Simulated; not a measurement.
# Co4Tb4, PBE: a self-consistent calculation at fixed positions

Program: an electronic-structure code (development build), plane waves with its own PAW datasets. The cell is a known structure type with other elements put in, then strained and with its atoms displaced. It was generated, and needn't be a real material.

## Input

Lengths are in Å, energies in eV and positions fractional. Keys for the starting density, mixing and convergence are left out.

```yaml
crystal:
  lattice:
    - [7.072968, 0.026866, -0.064781]
    - [0.015866, 4.079589, 0.016954]
    - [-0.05018, 0.022236, 5.500567]
  atoms:
    - { symbol: Co, position: [0.03293, 0.231707, 0.64162] }
    - { symbol: Co, position: [0.435689, 0.735724, 0.095719] }
    - { symbol: Co, position: [0.527569, 0.271048, 0.896975] }
    - { symbol: Co, position: [0.986902, 0.752746, 0.403509] }
    - { symbol: Tb, position: [0.153663, 0.240792, 0.100311] }
    - { symbol: Tb, position: [0.327097, 0.742707, 0.618729] }
    - { symbol: Tb, position: [0.679904, 0.274754, 0.40054] }
    - { symbol: Tb, position: [0.786223, 0.780345, 0.858449] }
kpoints:
  mp_grid: { grid: [3, 5, 4], shift: [0.0, 0.5, 0.5] }
magnetization:
  spin_polarized: false
scf:
  occupations: { method: fermi_dirac }
  lower_state_search: "off"
hamiltonian:
  pseudopotentials: { kind: paw }
  xc: pbe
basis:
  ecutwfc: 420
```

## Result

- Free energy: -60259.5600 eV per cell, -7532.4450 eV per atom (its zero depends on the PAW datasets)
- Energy extrapolated to zero smearing: -60257.9476 eV per cell
- Valence electrons: 144
- k-points at the start of the run: 30
- Spin: not polarised

Electrons near each atom are the smooth valence density's integral over a sphere (radii in Å: Co 1.39, Tb 1.40). The spheres may overlap, only waves up to 11 Å⁻¹ are summed, and the values aren't ionic charges.

| Atom | Electrons |
|---|---|
| Co 1 | 16.70 |
| Co 2 | 16.70 |
| Co 3 | 16.76 |
| Co 4 | 16.64 |
| Tb 5 | 16.96 |
| Tb 6 | 17.00 |
| Tb 7 | 16.93 |
| Tb 8 | 16.98 |

Long-wave Fourier components of the smooth valence density, as its integral over the cell times exp(-iG·r), in electrons:

| h k l | d, Å | Re | Im |
|---|---|---|---|
| 1 0 0 | 7.072 | -0.52 | -2.60 |
| 0 0 1 | 5.500 | 0.94 | 8.32 |
| 1 0 -1 | 4.380 | -21.4 | -2.22 |
| 1 0 1 | 4.303 | -28.1 | -5.35 |
| 0 1 0 | 4.079 | -0.63 | 0.09 |
| 1 1 0 | 3.546 | 10.6 | -3.58 |
| 2 0 0 | 3.536 | 16.1 | -3.82 |
| 1 -1 0 | 3.522 | 3.01 | 4.28 |
| 0 1 1 | 3.290 | 1.19 | -0.86 |
| 0 1 -1 | 3.264 | -0.18 | -6.48 |
| 2 0 -1 | 2.999 | 9.40 | 1.93 |
| 1 -1 -1 | 2.988 | 29.3 | 1.97 |
| 1 1 -1 | 2.983 | -22.2 | -0.13 |
| 1 1 1 | 2.977 | -20.6 | -7.56 |

This state isn't known to be the ground state.
